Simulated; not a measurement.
# Ce2Zn10, r2SCAN: a self-consistent calculation at fixed positions

Program: an electronic-structure code (development build), plane waves with its own PAW datasets. The cell matches entry 1524410 of the Crystallography Open Database, at 1.036 times its volume per atom.

## Input

Lengths are in Å, energies in eV and positions fractional. Keys for the starting density, mixing and convergence are left out.

```yaml
crystal:
  lattice:
    - [2.74677674, 4.75755895, 0.0]
    - [-2.74677674, 4.75755895, 4.33009372]
    - [5.49355348, 0.0, 4.33009372]
  atoms:
    - { symbol: Ce, position: [0.0, 0.0, 0.0], spin: 1.0 }
    - { symbol: Ce, position: [0.5, 0.5, 0.5], spin: -1.0 }
    - { symbol: Zn, position: [0.0, 0.6667, 0.3333] }
    - { symbol: Zn, position: [0.5, 0.1667, 0.8333] }
    - { symbol: Zn, position: [0.49995, 0.83335, 0.16665] }
    - { symbol: Zn, position: [0.99995, 0.33335, 0.66665] }
    - { symbol: Zn, position: [0.0, 0.0, 0.5] }
    - { symbol: Zn, position: [0.5, 0.5, 0.0] }
    - { symbol: Zn, position: [0.25, 0.25, 0.25] }
    - { symbol: Zn, position: [0.75, 0.75, 0.75] }
    - { symbol: Zn, position: [0.0, 0.5, 0.0] }
    - { symbol: Zn, position: [0.5, 0.0, 0.5] }
kpoints:
  mp_grid: { grid: [4, 3, 3], shift: [0.5, 0.5, 0.5] }
magnetization:
  spin_polarized: true
scf:
  occupations: { method: cold, width: 0.0296 }
hamiltonian:
  pseudopotentials: { kind: paw }
  xc: r2scan
basis:
  ecutwfc: 500
```

## Result

- Free energy: -46439.6843 eV per cell, -3869.9737 eV per atom (its zero depends on the PAW datasets)
- Energy extrapolated to zero smearing: -46439.6841 eV per cell
- Valence electrons: 144
- k-points at the start of the run: 18
- Spin: collinear
- Total spin moment of the cell: about 0.0 μB

Electrons near each atom are the smooth valence density's integral over a sphere (radii in Å: Ce 1.40, Zn 1.40). The spheres may overlap, only waves up to 11 Å⁻¹ are summed, and the values aren't ionic charges. The spin moments are the program's own, from other spheres that don't overlap.

| Atom | Electrons | Spin moment, μB |
|---|---|---|
| Ce 1 | 9.27 | 1.02 |
| Ce 2 | 9.27 | -1.02 |
| Zn 3 | 11.40 | 0.00 |
| Zn 4 | 11.40 | 0.00 |
| Zn 5 | 11.40 | 0.00 |
| Zn 6 | 11.40 | 0.00 |
| Zn 7 | 11.32 | 0.00 |
| Zn 8 | 11.32 | 0.00 |
| Zn 9 | 11.32 | 0.00 |
| Zn 10 | 11.32 | 0.00 |
| Zn 11 | 11.32 | 0.00 |
| Zn 12 | 11.32 | 0.00 |

Long-wave Fourier components of the smooth valence density, as its integral over the cell times exp(-iG·r), in electrons:

| h k l | d, Å | Re | Im |
|---|---|---|---|
| 1 1 0 | 4.758 | -25.2 | 0.00 |
| 0 1 -1 | 4.758 | -25.3 | 0.01 |
| 1 0 1 | 4.758 | -25.2 | -0.01 |
| 0 1 1 | 4.330 | -5.59 | 0.00 |
| 1 2 1 | 3.202 | 10.0 | 0.00 |
| 1 0 -1 | 3.202 | 10.0 | 0.00 |
| 0 0 2 | 3.202 | 9.99 | -0.01 |
| 1 1 2 | 3.202 | 10.0 | -0.01 |
| 0 2 0 | 3.202 | 9.99 | 0.01 |
| 1 -1 0 | 3.202 | 10.0 | -0.01 |
| 1 2 -1 | 2.747 | 23.6 | -0.01 |
| 2 1 1 | 2.747 | 23.6 | 0.01 |
| 1 -1 2 | 2.747 | 23.6 | 0.02 |
| 2 2 0 | 2.379 | 34.7 | 0.00 |

This state isn't known to be the ground state. An open f shell has many self-consistent states, and a run often ends in a higher one.
